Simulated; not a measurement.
# Eu2V2Te2F2, PBE +U: a self-consistent calculation at fixed positions

Program: an electronic-structure code (development build), plane waves with its own PAW datasets. The cell is a known structure type with other elements put in, at an estimated volume. It was generated, and needn't be a real material.

## Input

Lengths are in Å, energies in eV and positions fractional. Keys for the starting density, mixing and convergence are left out.

```yaml
crystal:
  lattice:
    - [4.32369, 0.0, 0.0]
    - [0.0, 4.32369, 0.0]
    - [0.0, 0.0, 9.604778]
  atoms:
    - { symbol: Eu, position: [0.5, 0.0, 0.16119], spin: 7.0 }
    - { symbol: Eu, position: [0.0, 0.5, 0.83881], spin: -7.0 }
    - { symbol: V, position: [0.0, 0.0, 0.5], spin: 2.0 }
    - { symbol: V, position: [0.5, 0.5, 0.5], spin: -2.0 }
    - { symbol: Te, position: [0.0, 0.5, 0.3411], spin: 0.0 }
    - { symbol: Te, position: [0.5, 0.0, 0.6589], spin: 0.0 }
    - { symbol: F, position: [0.0, 0.0, 0.0], spin: 0.0 }
    - { symbol: F, position: [0.5, 0.5, 0.0], spin: 0.0 }
kpoints:
  mp_grid: { grid: [4, 4, 2], shift: [0.5, 0.5, 0.0] }
magnetization:
  spin_polarized: true
scf:
  occupations: { method: fermi_dirac }
hamiltonian:
  pseudopotentials: { kind: paw }
  xc: pbe
  hubbard:
    projectors: all-electron-ortho-atomic
    sites:
      - { species: Eu, l: f, u_eff: 5.9 }
      - { species: V, l: d, u_eff: 1.17 }
    double_counting: amf
basis:
  ecutwfc: 420
```

## Result

- Free energy: -38952.6632 eV per cell, -4869.0829 eV per atom (its zero depends on the PAW datasets)
- Energy extrapolated to zero smearing: -38952.5981 eV per cell
- Valence electrons: 106
- k-points at the start of the run: 16 (the crystal's symmetry wasn't imposed)
- Spin: collinear
- Total spin moment of the cell: about 0.0 μB

Electrons near each atom are the smooth valence density's integral over a sphere (radii in Å: Eu 1.40, V 1.40, Te 1.40, F 0.96). The spheres may overlap, only waves up to 11 Å⁻¹ are summed, and the values aren't ionic charges. The spin moments are the program's own, from other spheres that don't overlap.

| Atom | Electrons | Spin moment, μB |
|---|---|---|
| Eu 1 | 14.76 | 0.97 |
| Eu 2 | 14.76 | -0.97 |
| V 3 | 12.18 | 1.79 |
| V 4 | 12.18 | -1.80 |
| Te 5 | 14.35 | 0.00 |
| Te 6 | 14.35 | 0.00 |
| F 7 | 6.67 | -0.01 |
| F 8 | 6.67 | 0.01 |

Long-wave Fourier components of the smooth valence density, as its integral over the cell times exp(-iG·r), in electrons:

| h k l | d, Å | Re | Im |
|---|---|---|---|
| 0 0 1 | 9.605 | -10.6 | 0.00 |
| 0 0 2 | 4.802 | 12.3 | 0.00 |
| 0 1 1 | 3.943 | 0.00 | -0.88 |
| 0 1 -1 | 3.943 | 0.00 | 0.88 |
| 1 0 1 | 3.943 | 0.00 | 0.88 |
| 1 0 -1 | 3.943 | 0.00 | -0.88 |
| 0 1 2 | 3.213 | 0.00 | -36.6 |
| 0 1 -2 | 3.213 | 0.00 | 36.6 |
| 1 0 2 | 3.213 | 0.00 | 36.6 |
| 1 0 -2 | 3.213 | 0.00 | -36.6 |
| 0 0 3 | 3.202 | -6.95 | 0.00 |
| 1 1 0 | 3.057 | -11.0 | 0.00 |
| 1 -1 0 | 3.057 | -11.0 | 0.00 |
| 1 1 1 | 2.913 | -5.68 | 0.00 |

This state isn't known to be the ground state.
